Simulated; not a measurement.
# Al2Se2O4Cl6, a composed functional: a self-consistent calculation at fixed positions

Program: an electronic-structure code (development build), plane waves with its own PAW datasets. The cell is a known structure type with other elements put in, at an estimated volume. It was generated, and needn't be a real material.

## Input

Lengths are in Å, energies in eV and positions fractional. Keys for the starting density, mixing and convergence are left out.

```yaml
crystal:
  lattice:
    - [6.225872, 0.0, 0.0]
    - [-2.438513, 6.982434, 0.0]
    - [-2.248709, -1.39566, 7.405085]
  atoms:
    - { symbol: Al, position: [0.29391, 0.80173, 0.15625] }
    - { symbol: Al, position: [0.70609, 0.19827, 0.84375] }
    - { symbol: Se, position: [0.38633, 0.75372, 0.77283] }
    - { symbol: Se, position: [0.61367, 0.24628, 0.22717] }
    - { symbol: O, position: [0.382, 0.7677, 0.9637] }
    - { symbol: O, position: [0.618, 0.2323, 0.0363] }
    - { symbol: O, position: [0.5814, 0.9379, 0.7692] }
    - { symbol: O, position: [0.4186, 0.0621, 0.2308] }
    - { symbol: Cl, position: [0.46215, 0.67201, 0.35508] }
    - { symbol: Cl, position: [0.53785, 0.32799, 0.64492] }
    - { symbol: Cl, position: [0.91884, 0.71687, 0.08914] }
    - { symbol: Cl, position: [0.08116, 0.28313, 0.91086] }
    - { symbol: Cl, position: [0.07711, 0.79712, 0.63785] }
    - { symbol: Cl, position: [0.92289, 0.20288, 0.36215] }
kpoints:
  mp_grid: { grid: [3, 3, 3], shift: [0.5, 0.0, 0.0] }
magnetization:
  spin_polarized: false
scf:
  occupations: { method: fermi_dirac }
  lower_state_search: "off"
hamiltonian:
  pseudopotentials: { kind: paw }
  xc: { exchange: { slater: 0.81, rpw86: 0.19 }, correlation: lda }
basis:
  ecutwfc: 420
```

## Result

- Free energy: -20458.4630 eV per cell, -1461.3188 eV per atom (its zero depends on the PAW datasets)
- Energy extrapolated to zero smearing: -20458.4630 eV per cell
- Valence electrons: 104
- k-points at the start of the run: 14
- Spin: not polarised

Electrons near each atom are the smooth valence density's integral over a sphere (radii in Å: Al 1.40, Se 1.40, O 0.95, Cl 1.28). The spheres may overlap, only waves up to 11 Å⁻¹ are summed, and the values aren't ionic charges.

| Atom | Electrons |
|---|---|
| Al 1 | 3.47 |
| Al 2 | 3.47 |
| Se 3 | 18.13 |
| Se 4 | 18.13 |
| O 5 | 6.12 |
| O 6 | 6.12 |
| O 7 | 6.11 |
| O 8 | 6.11 |
| Cl 9 | 6.26 |
| Cl 10 | 6.26 |
| Cl 11 | 6.26 |
| Cl 12 | 6.26 |
| Cl 13 | 6.32 |
| Cl 14 | 6.32 |

Long-wave Fourier components of the smooth valence density, as its integral over the cell times exp(-iG·r), in electrons:

| h k l | d, Å | Re | Im |
|---|---|---|---|
| 0 0 1 | 7.405 | 13.9 | 0.00 |
| 0 1 0 | 6.862 | 8.90 | 0.00 |
| 0 1 -1 | 5.574 | 27.7 | 0.00 |
| 1 0 0 | 5.550 | -30.4 | 0.00 |
| 1 -1 0 | 5.389 | -32.5 | 0.00 |
| 1 0 -1 | 5.370 | -19.9 | 0.00 |
| 1 -1 -1 | 4.771 | 8.35 | 0.00 |
| 0 1 1 | 4.624 | -22.6 | 0.00 |
| 1 -1 1 | 4.035 | -27.6 | 0.00 |
| 1 0 1 | 3.871 | 10.9 | 0.00 |
| 1 1 -1 | 3.838 | -16.9 | 0.00 |
| 0 0 2 | 3.703 | -24.2 | 0.00 |
| 1 1 0 | 3.702 | 19.0 | 0.00 |
| 1 0 -2 | 3.692 | 17.1 | 0.00 |

This state isn't known to be the ground state.
